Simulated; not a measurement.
# Pb2Ti2O6, PBE +U: a self-consistent calculation at fixed positions

Program: an electronic-structure code (development build), plane waves with its own PAW datasets. The cell matches entry 2107531 of the Crystallography Open Database, at 0.996 times its volume per atom.

## Input

Lengths are in Å, energies in eV and positions fractional. Keys for the starting density, mixing and convergence are left out.

```yaml
crystal:
  lattice:
    - [7.91795581, 0.0, 0.0]
    - [0.0, 3.95897791, 0.0]
    - [0.0, 0.0, 3.95897791]
  atoms:
    - { symbol: Pb, position: [0.0, 0.0, 0.0] }
    - { symbol: Pb, position: [0.5, 0.0, 0.0] }
    - { symbol: Ti, position: [0.25, 0.5, 0.5] }
    - { symbol: Ti, position: [0.75, 0.5, 0.5] }
    - { symbol: O, position: [0.0, 0.5, 0.5] }
    - { symbol: O, position: [0.5, 0.5, 0.5] }
    - { symbol: O, position: [0.25, 0.0, 0.5] }
    - { symbol: O, position: [0.75, 0.0, 0.5] }
    - { symbol: O, position: [0.25, 0.5, 0.0] }
    - { symbol: O, position: [0.75, 0.5, 0.0] }
kpoints:
  mp_grid: { grid: [3, 5, 5], shift: [0.5, 0.5, 0.5] }
magnetization:
  spin_polarized: false
scf:
  occupations: { method: fermi_dirac }
hamiltonian:
  pseudopotentials: { kind: paw }
  xc: pbe
  hubbard:
    projectors: all-electron-ortho-atomic
    sites:
      - { species: Ti, l: d, u_eff: 1.39 }
      - { species: O, l: p, u_eff: 3.75 }
basis:
  ecutwfc: 420
```

## Result

- Free energy: -32212.7866 eV per cell, -3221.2787 eV per atom (its zero depends on the PAW datasets)
- Energy extrapolated to zero smearing: -32212.7866 eV per cell
- Valence electrons: 88
- k-points at the start of the run: 12
- Spin: not polarised

Electrons near each atom are the smooth valence density's integral over a sphere (radii in Å: Pb 1.40, Ti 1.40, O 0.95). The spheres may overlap, only waves up to 11 Å⁻¹ are summed, and the values aren't ionic charges.

| Atom | Electrons |
|---|---|
| Pb 1 | 11.74 |
| Pb 2 | 11.74 |
| Ti 3 | 11.70 |
| Ti 4 | 11.70 |
| O 5 | 5.75 |
| O 6 | 5.75 |
| O 7 | 5.75 |
| O 8 | 5.75 |
| O 9 | 5.75 |
| O 10 | 5.75 |

Eigenvalues of the Hubbard occupation matrices (for one spin):

- Ti 3 3d: 0.16 0.16 0.16 0.29 0.29
- Ti 4 3d: 0.16 0.16 0.16 0.29 0.29
- O 5 2p: 0.82 0.85 0.85
- O 6 2p: 0.82 0.85 0.85
- O 7 2p: 0.82 0.85 0.85
- O 8 2p: 0.82 0.85 0.85
- O 9 2p: 0.82 0.85 0.85
- O 10 2p: 0.82 0.85 0.85

Long-wave Fourier components of the smooth valence density, as its integral over the cell times exp(-iG·r), in electrons:

| h k l | d, Å | Re | Im |
|---|---|---|---|
| 0 0 1 | 3.959 | -8.68 | 0.00 |
| 0 1 0 | 3.959 | -8.68 | 0.00 |
| 2 0 0 | 3.959 | -8.68 | 0.00 |
| 0 1 1 | 2.799 | 18.5 | 0.00 |
| 0 1 -1 | 2.799 | 18.5 | 0.00 |
| 2 0 1 | 2.799 | 18.5 | 0.00 |
| 2 0 -1 | 2.799 | 18.5 | 0.00 |
| 2 1 0 | 2.799 | 18.5 | 0.00 |
| 2 -1 0 | 2.799 | 18.5 | 0.00 |
| 2 1 1 | 2.286 | 21.3 | 0.00 |
| 2 1 -1 | 2.286 | 21.3 | 0.00 |
| 2 -1 1 | 2.286 | 21.3 | 0.00 |
| 2 -1 -1 | 2.286 | 21.3 | 0.00 |
| 0 0 2 | 1.980 | 35.9 | 0.00 |

This state isn't known to be the ground state.
